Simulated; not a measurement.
# CuLaO2Rh3Lu3, r2SCAN +U: a self-consistent calculation at fixed positions

Program: an electronic-structure code (development build), plane waves with its own PAW datasets. The cell is a stack of two films. It was generated, and needn't be a real material.

## Input

Lengths are in Å, energies in eV and positions fractional. Keys for the starting density, mixing and convergence are left out.

```yaml
crystal:
  lattice:
    - [3.628134, 0.006736, 0.000897]
    - [-0.010182, -5.478545, 0.004066]
    - [0.002611, -0.007831, 10.536079]
  atoms:
    - { symbol: Cu, position: [0.692699, 0.026817, 0.182546], spin: 1.0 }
    - { symbol: La, position: [0.194334, 0.530313, 0.172882], spin: 0.0 }
    - { symbol: O, position: [0.692685, 0.303486, 0.253064], spin: 0.0 }
    - { symbol: O, position: [0.696829, 0.745062, 0.106337], spin: 0.0 }
    - { symbol: Rh, position: [0.174535, 0.956953, 0.503975], spin: 1.0 }
    - { symbol: Rh, position: [0.200374, 0.453588, 0.686785], spin: 1.0 }
    - { symbol: Rh, position: [0.180704, 0.945399, 0.872513], spin: 1.0 }
    - { symbol: Lu, position: [0.685287, 0.440818, 0.50102], spin: 0.0 }
    - { symbol: Lu, position: [0.707476, 0.952728, 0.684363], spin: 0.0 }
    - { symbol: Lu, position: [0.704641, 0.441608, 0.869347], spin: 0.0 }
kpoints:
  mp_grid: { grid: [5, 4, 2], shift: [0.0, 0.5, 0.5] }
magnetization:
  spin_polarized: true
scf:
  occupations: { method: fermi_dirac }
hamiltonian:
  pseudopotentials: { kind: paw }
  xc: r2scan
  hubbard: { projectors: atomic, sites: [{ species: Cu, l: d, u_eff: 5.54 }] }
basis:
  ecutwfc: 500
```

## Result

- Free energy: -77513.8335 eV per cell, -7751.3833 eV per atom (its zero depends on the PAW datasets)
- Energy extrapolated to zero smearing: -77513.7466 eV per cell
- Valence electrons: 168
- k-points at the start of the run: 20
- Spin: collinear, with every site's spin moment under 0.01 μB

Electrons near each atom are the smooth valence density's integral over a sphere (radii in Å: Cu 1.40, La 1.40, O 0.95, Rh 1.40, Lu 1.40). The spheres may overlap, only waves up to 11 Å⁻¹ are summed, and the values aren't ionic charges.

| Atom | Electrons |
|---|---|
| Cu 1 | 19.73 |
| La 2 | 8.39 |
| O 3 | 5.80 |
| O 4 | 5.78 |
| Rh 5 | 16.16 |
| Rh 6 | 16.38 |
| Rh 7 | 16.10 |
| Lu 8 | 22.85 |
| Lu 9 | 23.13 |
| Lu 10 | 22.89 |

Eigenvalues of the Hubbard occupation matrices (spin up; spin down):

- Cu 1 3d: 0.91 0.99 0.99 1.00 1.00; 0.91 0.99 0.99 1.00 1.00

Long-wave Fourier components of the smooth valence density, as its integral over the cell times exp(-iG·r), in electrons:

| h k l | d, Å | Re | Im |
|---|---|---|---|
| 0 0 1 | 10.536 | -11.8 | 31.8 |
| 0 1 0 | 5.479 | 1.90 | -5.76 |
| 0 0 2 | 5.268 | -10.8 | -15.6 |
| 0 1 1 | 4.864 | -0.53 | -0.73 |
| 0 1 -1 | 4.858 | 5.52 | 10.7 |
| 0 1 2 | 3.800 | -6.18 | -15.8 |
| 0 1 -2 | 3.795 | -22.8 | 21.1 |
| 1 0 0 | 3.628 | -10.2 | 38.9 |
| 0 0 3 | 3.512 | -47.2 | 16.2 |
| 1 0 1 | 3.431 | 5.31 | 7.74 |
| 1 0 -1 | 3.430 | -5.95 | -2.27 |
| 1 -1 0 | 3.030 | -5.94 | -13.0 |
| 1 1 0 | 3.020 | 18.9 | -1.15 |
| 1 0 2 | 2.989 | 12.0 | -4.25 |

This state isn't known to be the ground state.
